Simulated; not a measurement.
# I2Ge2Al2, a composed functional: a self-consistent calculation at fixed positions

Program: an electronic-structure code (development build), plane waves with its own PAW datasets. The cell is a known structure type with other elements put in, at an estimated volume, with no exact symmetry. It was generated, and needn't be a real material.

## Input

Lengths are in Å, energies in eV and positions fractional. Keys for the starting density, mixing and convergence are left out.

```yaml
crystal:
  lattice:
    - [4.61282696, -0.0102472, 0.01278109]
    - [-0.0102472, 4.59848009, -0.0251216]
    - [0.02279713, -0.04480693, 8.14012732]
  atoms:
    - { symbol: I, position: [0.238969, 0.293545, 0.610734] }
    - { symbol: I, position: [0.738876, 0.765065, 0.385185] }
    - { symbol: Ge, position: [0.238955, 0.270694, 0.21918] }
    - { symbol: Ge, position: [0.766885, 0.771737, 0.783146] }
    - { symbol: Al, position: [0.739594, 0.241644, 0.01071] }
    - { symbol: Al, position: [0.252262, 0.75839, 0.988096] }
kpoints:
  mp_grid: { grid: [4, 4, 3], shift: [0.5, 0.5, 0.5] }
magnetization:
  spin_polarized: false
scf:
  occupations: { method: fermi_dirac }
  lower_state_search: "off"
hamiltonian:
  pseudopotentials: { kind: paw }
  xc: { exchange: { pbe: 0.16, slater: 0.84 }, correlation: pbe }
basis:
  ecutwfc: 420
```

## Result

- Free energy: -24066.2276 eV per cell, -4011.0379 eV per atom (its zero depends on the PAW datasets)
- Energy extrapolated to zero smearing: -24066.1555 eV per cell
- Valence electrons: 68
- k-points at the start of the run: 24
- Spin: not polarised

Electrons near each atom are the smooth valence density's integral over a sphere (radii in Å: I 1.40, Ge 1.40, Al 1.40). The spheres may overlap, only waves up to 11 Å⁻¹ are summed, and the values aren't ionic charges.

| Atom | Electrons |
|---|---|
| I 1 | 14.92 |
| I 2 | 14.91 |
| Ge 3 | 12.47 |
| Ge 4 | 12.48 |
| Al 5 | 1.68 |
| Al 6 | 1.67 |

Long-wave Fourier components of the smooth valence density, as its integral over the cell times exp(-iG·r), in electrons:

| h k l | d, Å | Re | Im |
|---|---|---|---|
| 0 0 1 | 8.140 | -13.9 | -0.32 |
| 1 0 0 | 4.613 | 1.91 | -0.03 |
| 0 1 0 | 4.598 | -2.09 | 0.43 |
| 0 0 2 | 4.070 | -14.3 | 0.41 |
| 1 0 1 | 4.023 | -4.92 | 1.87 |
| 0 1 -1 | 4.022 | 7.57 | 0.09 |
| 1 0 -1 | 4.004 | 5.52 | -1.16 |
| 0 1 1 | 3.985 | -3.90 | 0.01 |
| 1 -1 0 | 3.264 | 39.4 | 7.64 |
| 1 1 0 | 3.249 | -39.8 | 5.49 |
| 0 1 -2 | 3.064 | 27.2 | -5.07 |
| 1 0 2 | 3.060 | -29.2 | -1.61 |
| 1 0 -2 | 3.043 | 26.0 | 0.84 |
| 1 -1 1 | 3.042 | -11.3 | -3.79 |

This state isn't known to be the ground state.
